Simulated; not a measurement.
# CdO2Cs2, r2SCAN: a self-consistent calculation at fixed positions

Program: an electronic-structure code (development build), plane waves with its own PAW datasets. The cell is a known structure type with other elements put in, then strained and with its atoms displaced. It was generated, and needn't be a real material.

## Input

Lengths are in Å, energies in eV and positions fractional. Keys for the starting density, mixing and convergence are left out.

```yaml
crystal:
  lattice:
    - [-0.015276, 4.139849, -0.047246]
    - [4.288442, -0.015276, -0.074409]
    - [2.264575, 2.143554, -7.580772]
  atoms:
    - { symbol: Cd, position: [0.004721, 0.998485, 0.008509] }
    - { symbol: O, position: [0.131123, 0.126976, 0.712558] }
    - { symbol: O, position: [0.864432, 0.851968, 0.276906] }
    - { symbol: Cs, position: [0.318674, 0.346055, 0.339482] }
    - { symbol: Cs, position: [0.642763, 0.667587, 0.665069] }
kpoints:
  mp_grid: { grid: [5, 5, 3], shift: [0.5, 0.0, 0.0] }
magnetization:
  spin_polarized: false
scf:
  occupations: { method: fermi_dirac }
  lower_state_search: "off"
hamiltonian:
  pseudopotentials: { kind: paw }
  xc: r2scan
basis:
  ecutwfc: 500
```

## Result

- Free energy: -20777.3257 eV per cell, -4155.4651 eV per atom (its zero depends on the PAW datasets)
- Energy extrapolated to zero smearing: -20777.3256 eV per cell
- Valence electrons: 50
- k-points at the start of the run: 38
- Spin: not polarised

Electrons near each atom are the smooth valence density's integral over a sphere (radii in Å: Cd 1.40, O 0.95, Cs 1.40). The spheres may overlap, only waves up to 11 Å⁻¹ are summed, and the values aren't ionic charges.

| Atom | Electrons |
|---|---|
| Cd 1 | 18.77 |
| O 2 | 5.51 |
| O 3 | 5.57 |
| Cs 4 | 6.72 |
| Cs 5 | 6.72 |

Long-wave Fourier components of the smooth valence density, as its integral over the cell times exp(-iG·r), in electrons:

| h k l | d, Å | Re | Im |
|---|---|---|---|
| 0 0 1 | 7.515 | 8.34 | -0.92 |
| 0 1 1 | 4.160 | 18.2 | 0.21 |
| 0 1 0 | 4.085 | 17.7 | 0.82 |
| 1 0 1 | 4.014 | 17.7 | -1.45 |
| 1 0 0 | 3.968 | 17.9 | -0.95 |
| 0 0 2 | 3.758 | 1.30 | -2.14 |
| 0 1 2 | 3.314 | 12.7 | -3.01 |
| 1 0 2 | 3.227 | 12.1 | -1.97 |
| 0 1 -1 | 3.203 | 12.4 | 0.42 |
| 1 0 -1 | 3.156 | 12.3 | 1.35 |
| 1 -1 0 | 2.989 | 28.3 | -0.04 |
| 1 1 1 | 2.966 | 28.0 | 0.40 |
| 1 1 2 | 2.797 | 7.38 | -2.12 |
| 1 -1 -1 | 2.785 | 8.66 | -0.15 |

This state isn't known to be the ground state.
